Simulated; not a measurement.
# BaCoO3, a composed functional: a self-consistent calculation at fixed positions

Program: an electronic-structure code (development build), plane waves with its own PAW datasets. The cell is a known structure type with other elements put in, at an estimated volume. It was generated, and needn't be a real material.

## Input

Lengths are in Å, energies in eV and positions fractional. Keys for the starting density, mixing and convergence are left out.

```yaml
crystal:
  lattice:
    - [-3.8682466, 0.0, 0.0]
    - [0.0, -2.75546718, 2.76489345]
    - [0.0, 2.75546718, 2.76489345]
  atoms:
    - { symbol: Ba, position: [0.0, 0.0, 0.0] }
    - { symbol: Co, position: [0.5, 0.5143, 0.5143], spin: 3.0 }
    - { symbol: O, position: [0.0, 0.489, 0.489] }
    - { symbol: O, position: [0.5, 0.99223, 0.50443] }
    - { symbol: O, position: [0.5, 0.50443, 0.99223] }
kpoints:
  mp_grid: { grid: [5, 5, 5], shift: [0, 0, 0] }
magnetization:
  spin_polarized: true
scf:
  occupations: { method: fermi_dirac, width: 0.0235 }
hamiltonian:
  pseudopotentials: { kind: paw }
  xc: { exchange: pbesol, correlation: pbesol, exx: { coeff: 0.173 } }
basis:
  ecutwfc: 420
```

## Result

- Free energy: -12667.1293 eV per cell, -2533.4259 eV per atom (its zero depends on the PAW datasets)
- Energy extrapolated to zero smearing: -12667.1293 eV per cell
- Valence electrons: 45
- k-points at the start of the run: 27
- Spin: collinear
- Total spin moment of the cell: about 3.0 μB

Electrons near each atom are the smooth valence density's integral over a sphere (radii in Å: Ba 1.40, Co 1.39, O 0.95). The spheres may overlap, only waves up to 11 Å⁻¹ are summed, and the values aren't ionic charges. The spin moments are the program's own, from other spheres that don't overlap.

| Atom | Electrons | Spin moment, μB |
|---|---|---|
| Ba 1 | 7.47 | 0.01 |
| Co 2 | 17.42 | 2.39 |
| O 3 | 5.65 | 0.01 |
| O 4 | 5.66 | 0.18 |
| O 5 | 5.66 | 0.18 |

Long-wave Fourier components of the smooth valence density, as the integral over the cell of the density times exp(-iG·r), in electrons:

| h k l | d, Å | Re | Im |
|---|---|---|---|
| 0 0 1 | 3.904 | -13.6 | 1.28 |
| 0 1 0 | 3.904 | -13.6 | 1.28 |
| 1 0 0 | 3.868 | -13.6 | 0.00 |
| 0 1 1 | 2.765 | 10.1 | -1.73 |
| 0 1 -1 | 2.756 | 10.5 | 0.00 |
| 1 0 1 | 2.748 | 10.3 | -1.69 |
| 1 0 -1 | 2.748 | 10.3 | 1.69 |
| 1 1 0 | 2.748 | 10.3 | -1.69 |
| 1 -1 0 | 2.748 | 10.3 | 1.69 |
| 1 1 1 | 2.249 | 1.87 | 2.52 |
| 1 -1 -1 | 2.249 | 1.87 | -2.52 |
| 1 1 -1 | 2.244 | 1.65 | 0.00 |
| 1 -1 1 | 2.244 | 1.65 | 0.00 |
| 0 0 2 | 1.952 | 18.5 | -1.14 |

This state isn't known to be the ground state. A hybrid can settle in a wrong state on a partly filled d or f shell, so these values are doubtful.
